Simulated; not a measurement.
# N8Be4Si4, BLYP: a self-consistent calculation at fixed positions

Program: an electronic-structure code (development build), plane waves with its own PAW datasets. The cell is strained, with displaced atoms. It was generated, and needn't be a real material.

## Input

Lengths are in Å, energies in eV and positions fractional. Keys for the starting density, mixing and convergence are left out.

```yaml
crystal:
  lattice:
    - [4.963255, 0.267619, -0.134409]
    - [0.309023, 5.787811, -0.144667]
    - [-0.126226, -0.117657, 4.633853]
  atoms:
    - { symbol: "N", position: [0.080914, 0.129232, 0.363326] }
    - { symbol: "N", position: [0.923423, 0.876604, 0.885061] }
    - { symbol: "N", position: [0.422018, 0.612244, 0.898638] }
    - { symbol: "N", position: [0.600001, 0.389054, 0.377353] }
    - { symbol: Be, position: [0.078734, 0.619589, 0.015553] }
    - { symbol: Be, position: [0.886433, 0.370913, 0.496672] }
    - { symbol: Be, position: [0.407462, 0.129759, 0.524905] }
    - { symbol: Be, position: [0.581807, 0.873193, 0.012781] }
    - { symbol: "N", position: [0.080271, 0.6382, 0.383468] }
    - { symbol: "N", position: [0.949678, 0.371607, 0.873216] }
    - { symbol: "N", position: [0.415348, 0.138037, 0.877284] }
    - { symbol: "N", position: [0.569052, 0.860306, 0.364437] }
    - { symbol: Si, position: [0.070478, 0.116659, 0.009796] }
    - { symbol: Si, position: [0.915442, 0.86475, 0.490232] }
    - { symbol: Si, position: [0.406672, 0.636505, 0.525761] }
    - { symbol: Si, position: [0.545391, 0.36423, 0.987745] }
kpoints:
  mp_grid: { grid: [4, 3, 4], shift: [0.5, 0.0, 0.0] }
magnetization:
  spin_polarized: false
scf:
  occupations: { method: fermi_dirac }
  lower_state_search: "off"
hamiltonian:
  pseudopotentials: { kind: paw }
  xc: blyp
basis:
  ecutwfc: 420
```

## Result

- Free energy: -6027.5071 eV per cell, -376.7192 eV per atom (its zero depends on the PAW datasets)
- Energy extrapolated to zero smearing: -6027.5071 eV per cell
- Valence electrons: 64
- k-points at the start of the run: 24
- Spin: not polarised

Electrons near each atom are the smooth valence density's integral over a sphere (radii in Å: N 1.02, Be 1.31, Si 1.40). The spheres may overlap, only waves up to 11 Å⁻¹ are summed, and the values aren't ionic charges.

| Atom | Electrons |
|---|---|
| N 1 | 5.32 |
| N 2 | 5.30 |
| N 3 | 5.45 |
| N 4 | 5.33 |
| Be 5 | 3.55 |
| Be 6 | 3.89 |
| Be 7 | 3.26 |
| Be 8 | 3.33 |
| N 9 | 5.49 |
| N 10 | 5.23 |
| N 11 | 5.44 |
| N 12 | 5.28 |
| Si 13 | 6.08 |
| Si 14 | 5.68 |
| Si 15 | 5.56 |
| Si 16 | 6.10 |

Long-wave Fourier components of the smooth valence density, as the integral over the cell of the density times exp(-iG·r), in electrons:

| h k l | d, Å | Re | Im |
|---|---|---|---|
| 0 1 0 | 5.758 | -0.70 | 0.20 |
| 1 0 0 | 4.937 | 0.49 | -1.01 |
| 0 0 1 | 4.625 | 0.90 | -0.76 |
| 1 1 0 | 3.959 | 2.25 | -0.32 |
| 0 1 -1 | 3.690 | -0.99 | -2.23 |
| 1 -1 0 | 3.567 | 2.74 | 0.16 |
| 0 1 1 | 3.527 | 1.65 | -3.07 |
| 1 0 -1 | 3.463 | -0.95 | -1.00 |
| 1 0 1 | 3.294 | 0.45 | -0.93 |
| 1 1 -1 | 3.121 | 1.26 | 1.50 |
| 1 1 1 | 2.906 | -2.02 | -0.05 |
| 0 2 0 | 2.879 | -1.21 | -0.07 |
| 1 -1 -1 | 2.836 | 1.38 | 0.60 |
| 1 -1 1 | 2.814 | 1.48 | 0.83 |

This state isn't known to be the ground state.
